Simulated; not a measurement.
# Cs4In6, a composed functional: a self-consistent calculation at fixed positions

Program: an electronic-structure code (development build), plane waves with its own PAW datasets. The cell matches entry 1525490 of the Crystallography Open Database, at 0.985 times its volume per atom.

## Input

Lengths are in Å, energies in eV and positions fractional. Keys for the starting density, mixing and convergence are left out.

```yaml
crystal:
  lattice:
    - [-3.43796611, 3.43796611, 8.21529615]
    - [3.43796611, -3.43796611, 8.21529615]
    - [3.43796611, 3.43796611, -8.21529615]
  atoms:
    - { symbol: Cs, position: [0.25, 0.75, 0.5] }
    - { symbol: In, position: [0.9941, 0.2891, 0.295] }
    - { symbol: In, position: [0.7109, 0.0059, 0.705] }
    - { symbol: In, position: [0.9941, 0.6991, 0.705] }
    - { symbol: In, position: [0.3009, 0.0059, 0.295] }
    - { symbol: In, position: [0.1398, 0.1398, 0.0] }
    - { symbol: In, position: [0.8602, 0.8602, 0.0] }
    - { symbol: Cs, position: [0.388, 0.388, 0.0] }
    - { symbol: Cs, position: [0.612, 0.612, 0.0] }
    - { symbol: Cs, position: [0.75, 0.25, 0.5] }
kpoints:
  mp_grid: { grid: [3, 3, 4], shift: [0.0, 0.0, 0.0] }
magnetization:
  spin_polarized: false
scf:
  occupations: { method: gaussian, width: 0.1022 }
  lower_state_search: "off"
hamiltonian:
  pseudopotentials: { kind: paw }
  xc: { exchange: { rpbe: 0.27, b88: 0.73 }, correlation: pbe }
basis:
  ecutwfc: 420
```

## Result

- Free energy: -56448.3886 eV per cell, -5644.8389 eV per atom (its zero depends on the PAW datasets)
- Energy extrapolated to zero smearing: -56448.3874 eV per cell
- Valence electrons: 114
- k-points at the start of the run: 14
- Spin: not polarised

Electrons near each atom are the smooth valence density's integral over a sphere (radii in Å: Cs 1.40, In 1.40). The spheres may overlap, only waves up to 11 Å⁻¹ are summed, and the values aren't ionic charges.

| Atom | Electrons |
|---|---|
| Cs 1 | 6.70 |
| In 2 | 11.52 |
| In 3 | 11.52 |
| In 4 | 11.52 |
| In 5 | 11.52 |
| In 6 | 11.45 |
| In 7 | 11.45 |
| Cs 8 | 6.70 |
| Cs 9 | 6.70 |
| Cs 10 | 6.70 |

Long-wave Fourier components of the smooth valence density, as the integral over the cell of the density times exp(-iG·r), in electrons:

| h k l | d, Å | Re | Im |
|---|---|---|---|
| 1 1 -1 | 8.215 | 30.7 | 0.00 |
| 0 1 0 | 6.343 | 20.6 | -1.09 |
| 0 1 -1 | 6.343 | 20.6 | 1.09 |
| 1 0 0 | 6.343 | 20.6 | 1.09 |
| 1 0 -1 | 6.343 | 20.6 | -1.09 |
| 0 0 1 | 4.862 | 9.16 | 0.00 |
| 1 -1 0 | 4.862 | 9.17 | 0.00 |
| 1 2 -2 | 4.284 | 1.84 | 2.76 |
| 1 2 -1 | 4.284 | 1.84 | -2.76 |
| 2 1 -2 | 4.284 | 1.84 | -2.76 |
| 2 1 -1 | 4.284 | 1.84 | 2.76 |
| 0 2 -1 | 4.184 | -3.11 | 0.00 |
| 1 1 0 | 4.184 | -3.11 | 0.00 |
| 1 1 -2 | 4.184 | -3.10 | 0.00 |

This state isn't known to be the ground state.
